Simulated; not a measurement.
# NiTb, r2SCAN: a self-consistent calculation at fixed positions

Program: an electronic-structure code (development build), plane waves with its own PAW datasets. The cell is a known structure type with other elements put in, at an estimated volume. It was generated, and needn't be a real material.

## Input

Lengths are in Å, energies in eV and positions fractional. Keys for the starting density, mixing and convergence are left out.

```yaml
crystal:
  lattice:
    - [3.377809, 0.0, 0.0]
    - [0.0, 3.377809, 0.0]
    - [0.0, 0.0, 3.41787]
  atoms:
    - { symbol: Ni, position: [0.0, 0.0, 0.0] }
    - { symbol: Tb, position: [0.5, 0.5, 0.5] }
kpoints:
  mp_grid: { grid: [5, 5, 5], shift: [0.5, 0.5, 0.5] }
magnetization:
  spin_polarized: false
scf:
  occupations: { method: fermi_dirac }
  lower_state_search: standard
hamiltonian:
  pseudopotentials: { kind: paw }
  xc: r2scan
basis:
  ecutwfc: 500
```

## Result

- Free energy: -15797.1737 eV per cell, -7898.5869 eV per atom (its zero depends on the PAW datasets)
- Energy extrapolated to zero smearing: -15797.1336 eV per cell
- Valence electrons: 37
- k-points at the start of the run: 63 (the crystal's symmetry wasn't imposed)
- Spin: not polarised

Electrons near each atom are the smooth valence density's integral over a sphere (radii in Å: Ni 1.38, Tb 1.40). The spheres may overlap, only waves up to 11 Å⁻¹ are summed, and the values aren't ionic charges.

| Atom | Electrons |
|---|---|
| Ni 1 | 17.54 |
| Tb 2 | 16.83 |

Long-wave Fourier components of the smooth valence density, as the integral over the cell of the density times exp(-iG·r), in electrons:

| h k l | d, Å | Re | Im |
|---|---|---|---|
| 0 0 1 | 3.418 | 1.81 | 0.00 |
| 0 1 0 | 3.378 | 1.84 | 0.00 |
| 1 0 0 | 3.378 | 1.84 | 0.00 |
| 0 1 1 | 2.402 | 21.5 | 0.00 |
| 0 1 -1 | 2.402 | 21.5 | 0.00 |
| 1 0 1 | 2.402 | 21.5 | 0.00 |
| 1 0 -1 | 2.402 | 21.5 | 0.00 |
| 1 1 0 | 2.389 | 21.4 | 0.00 |
| 1 -1 0 | 2.389 | 21.4 | 0.00 |
| 1 1 1 | 1.958 | 2.74 | 0.00 |
| 1 1 -1 | 1.958 | 2.74 | 0.00 |
| 1 -1 1 | 1.958 | 2.74 | 0.00 |
| 1 -1 -1 | 1.958 | 2.74 | 0.00 |
| 0 0 2 | 1.709 | 15.1 | 0.00 |

This state isn't known to be the ground state. Spin polarisation was switched off, and a magnetic state may lie much lower.
